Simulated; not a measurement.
# Cl2PdCr, revPBE0: a self-consistent calculation at fixed positions

Program: an electronic-structure code (development build), plane waves with its own PAW datasets. The cell is a known structure type with other elements put in, then strained and with its atoms displaced. It was generated, and needn't be a real material.

## Input

Lengths are in Å, energies in eV and positions fractional. Keys for the starting density, mixing and convergence are left out.

```yaml
crystal:
  lattice:
    - [1.746559, 3.041352, 0.091459]
    - [-1.890159, 3.124259, 0.035528]
    - [0.163361, -1.903806, 7.322495]
  atoms:
    - { symbol: Cl, position: [0.124526, 0.153623, 0.385375] }
    - { symbol: Cl, position: [0.934385, 0.852452, 0.616098] }
    - { symbol: Pd, position: [0.015648, 0.001715, 0.00108], spin: 1.0 }
    - { symbol: Cr, position: [0.444835, 0.50326, 0.506113], spin: -3.0 }
kpoints:
  mp_grid: { grid: [4, 3, 1], shift: [0, 0, 0] }
magnetization:
  spin_polarized: true
scf:
  occupations: { method: gaussian, width: 0.0269 }
hamiltonian:
  pseudopotentials: { kind: paw }
  xc: revpbe0
basis:
  ecutwfc: 420
```

## Result

The hybrid ran on the mesh above. Its free energy and density were then corrected to a 6×6×3 mesh, by adding the change that a revPBE run showed between the two meshes.

- Free energy: -12520.5467 eV per cell, -3130.1367 eV per atom (its zero depends on the PAW datasets)
- Valence electrons: 46
- k-points at the start of the run: 7
- Spin: collinear
- Total spin moment of the cell: about -4.1 μB

Electrons near each atom are the smooth valence density's integral over a sphere (radii in Å: Cl 1.28, Pd 1.40, Cr 1.40). The spheres may overlap, only waves up to 11 Å⁻¹ are summed, and the values aren't ionic charges. The spin moments are the program's own, from other spheres that don't overlap.

| Atom | Electrons | Spin moment, μB |
|---|---|---|
| Cl 1 | 6.63 | -0.04 |
| Cl 2 | 6.90 | -0.05 |
| Pd 3 | 17.01 | -0.02 |
| Cr 4 | 14.52 | -2.75 |

Long-wave Fourier components of the smooth valence density, as its integral over the cell times exp(-iG·r), in electrons:

| h k l | d, Å | Re | Im |
|---|---|---|---|
| 0 0 1 | 7.357 | -5.41 | 0.42 |
| 0 0 2 | 3.679 | 25.2 | -1.00 |
| 0 1 0 | 3.159 | 6.86 | 0.00 |
| 0 1 -1 | 3.074 | 22.3 | 0.10 |
| 1 0 0 | 3.057 | 8.82 | -5.60 |
| 1 1 -1 | 3.031 | 7.42 | -5.57 |
| 1 1 0 | 2.998 | 20.8 | 1.75 |
| 1 0 -1 | 2.918 | 18.4 | 2.78 |
| 0 1 1 | 2.757 | 13.8 | -0.58 |
| 1 0 1 | 2.737 | 13.3 | 2.81 |
| 1 1 -2 | 2.641 | 12.9 | 3.58 |
| 0 1 -2 | 2.596 | -2.23 | -0.40 |
| 1 1 1 | 2.577 | -1.59 | -2.86 |
| 1 0 -2 | 2.463 | 0.09 | -3.82 |

This state isn't known to be the ground state.
